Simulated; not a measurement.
# Co2VGa, a composed functional: a self-consistent calculation at fixed positions

Program: an electronic-structure code (development build), plane waves with its own PAW datasets. The cell matches entry 1524871 of the Crystallography Open Database, at 0.974 times its volume per atom.

## Input

Lengths are in Å, energies in eV and positions fractional. Keys for the starting density, mixing and convergence are left out.

```yaml
crystal:
  lattice:
    - [0.0, 2.866123, 2.866123]
    - [2.866123, 0.0, 2.866123]
    - [2.866123, 2.866123, 0.0]
  atoms:
    - { symbol: Co, position: [0.25, 0.25, 0.25] }
    - { symbol: Co, position: [0.75, 0.75, 0.75] }
    - { symbol: V, position: [0.5, 0.5, 0.5] }
    - { symbol: Ga, position: [0.0, 0.0, 0.0] }
kpoints:
  mp_grid: { grid: [3, 3, 3], shift: [0, 0, 0] }
magnetization:
  spin_polarized: false
scf:
  occupations: { method: fermi_dirac }
hamiltonian:
  pseudopotentials: { kind: paw }
  xc:
    exchange: pbe
    correlation: pbe
    exx: { coeff: 0.441, omega: 0.283 }
basis:
  ecutwfc: 420
```

## Result

The hybrid ran on the mesh above. Its free energy and density were then corrected to a 5×5×5 mesh, by adding the change that a PBE run showed between the two meshes.

- Free energy: -16937.8375 eV per cell, -4234.4594 eV per atom (its zero depends on the PAW datasets)
- Valence electrons: 60
- k-points at the start of the run: 4
- Spin: not polarised

Electrons near each atom are the smooth valence density's integral over a sphere (radii in Å: Co 1.39, V 1.40, Ga 1.40). The spheres may overlap, only waves up to 11 Å⁻¹ are summed, and the values aren't ionic charges.

| Atom | Electrons |
|---|---|
| Co 1 | 17.12 |
| Co 2 | 17.12 |
| V 3 | 12.24 |
| Ga 4 | 12.48 |

Long-wave Fourier components of the smooth valence density, as its integral over the cell times exp(-iG·r), in electrons:

| h k l | d, Å | Re | Im |
|---|---|---|---|
| 0 0 1 | 3.309 | 0.75 | 0.00 |
| 0 1 0 | 3.309 | 0.75 | 0.00 |
| 1 0 0 | 3.309 | 0.75 | 0.00 |
| 1 1 1 | 3.309 | 0.75 | 0.00 |
| 0 1 1 | 2.866 | -8.03 | 0.00 |
| 1 0 1 | 2.866 | -8.03 | 0.00 |
| 1 1 0 | 2.866 | -8.03 | 0.00 |
| 0 1 -1 | 2.027 | 32.1 | 0.00 |
| 1 0 -1 | 2.027 | 32.1 | 0.00 |
| 1 1 2 | 2.027 | 32.1 | 0.00 |
| 1 2 1 | 2.027 | 32.1 | 0.00 |
| 1 -1 0 | 2.027 | 32.1 | 0.00 |
| 2 1 1 | 2.027 | 32.1 | 0.00 |
| 0 1 2 | 1.728 | 1.57 | 0.00 |

This state isn't known to be the ground state.
